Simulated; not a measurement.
# Cr2O2Br2, PBE +U: a self-consistent calculation at fixed positions

Program: an electronic-structure code (development build), plane waves with its own PAW datasets. The cell is strained, with displaced atoms. It was generated, and needn't be a real material.

## Input

Lengths are in Å, energies in eV and positions fractional. Keys for the starting density, mixing and convergence are left out.

```yaml
crystal:
  lattice:
    - [3.881774, -0.000916, -0.029508]
    - [-0.000766, 3.216286, -0.021566]
    - [-0.06386, -0.055783, 8.557333]
  atoms:
    - { symbol: Cr, position: [0.25885, 0.259218, 0.099862] }
    - { symbol: Cr, position: [0.753478, 0.755744, 0.89921] }
    - { symbol: O, position: [0.256812, 0.751706, 0.962761] }
    - { symbol: O, position: [0.769938, 0.267783, 0.030929] }
    - { symbol: Br, position: [0.239321, 0.757258, 0.324064] }
    - { symbol: Br, position: [0.763031, 0.259026, 0.682391] }
kpoints:
  mp_grid: { grid: [5, 6, 2], shift: [0.5, 0.0, 0.0] }
magnetization:
  spin_polarized: true
scf:
  occupations: { method: fermi_dirac }
hamiltonian:
  pseudopotentials: { kind: paw }
  xc: pbe
  hubbard:
    projectors: all-electron-ortho-atomic
    sites: [{ species: Cr, l: d, u_eff: 4.27 }]
basis:
  ecutwfc: 420
```

## Result

- Free energy: -13455.1025 eV per cell, -2242.5171 eV per atom (its zero depends on the PAW datasets)
- Energy extrapolated to zero smearing: -13455.1024 eV per cell
- Valence electrons: 54
- k-points at the start of the run: 32
- Spin: collinear
- Total spin moment of the cell: about 6.0 μB

Electrons near each atom are the smooth valence density's integral over a sphere (radii in Å: Cr 1.40, O 0.95, Br 1.40). The spheres may overlap, only waves up to 11 Å⁻¹ are summed, and the values aren't ionic charges. The spin moments are the program's own, from other spheres that don't overlap.

| Atom | Electrons | Spin moment, μB |
|---|---|---|
| Cr 1 | 13.67 | 2.54 |
| Cr 2 | 13.82 | 2.48 |
| O 3 | 5.78 | -0.08 |
| O 4 | 5.79 | -0.07 |
| Br 5 | 6.15 | -0.07 |
| Br 6 | 6.18 | -0.05 |

Long-wave Fourier components of the smooth valence density, as its integral over the cell times exp(-iG·r), in electrons:

| h k l | d, Å | Re | Im |
|---|---|---|---|
| 0 0 1 | 8.556 | 27.0 | 0.40 |
| 0 0 2 | 4.278 | 10.4 | 0.67 |
| 1 0 0 | 3.881 | 0.67 | -0.02 |
| 1 0 -1 | 3.555 | 16.5 | -0.22 |
| 1 0 1 | 3.515 | -16.5 | 0.46 |
| 0 1 0 | 3.216 | -0.73 | 0.04 |
| 0 1 -1 | 3.024 | 6.96 | -0.49 |
| 0 1 1 | 2.997 | -8.18 | 0.22 |
| 1 0 -2 | 2.896 | 9.58 | -0.49 |
| 1 0 2 | 2.853 | -9.63 | 0.21 |
| 0 0 3 | 2.852 | 6.37 | 0.05 |
| 0 1 -2 | 2.587 | 22.0 | -1.18 |
| 0 1 2 | 2.554 | -22.5 | 1.01 |
| 1 -1 0 | 2.477 | 4.78 | 0.16 |

This state isn't known to be the ground state.
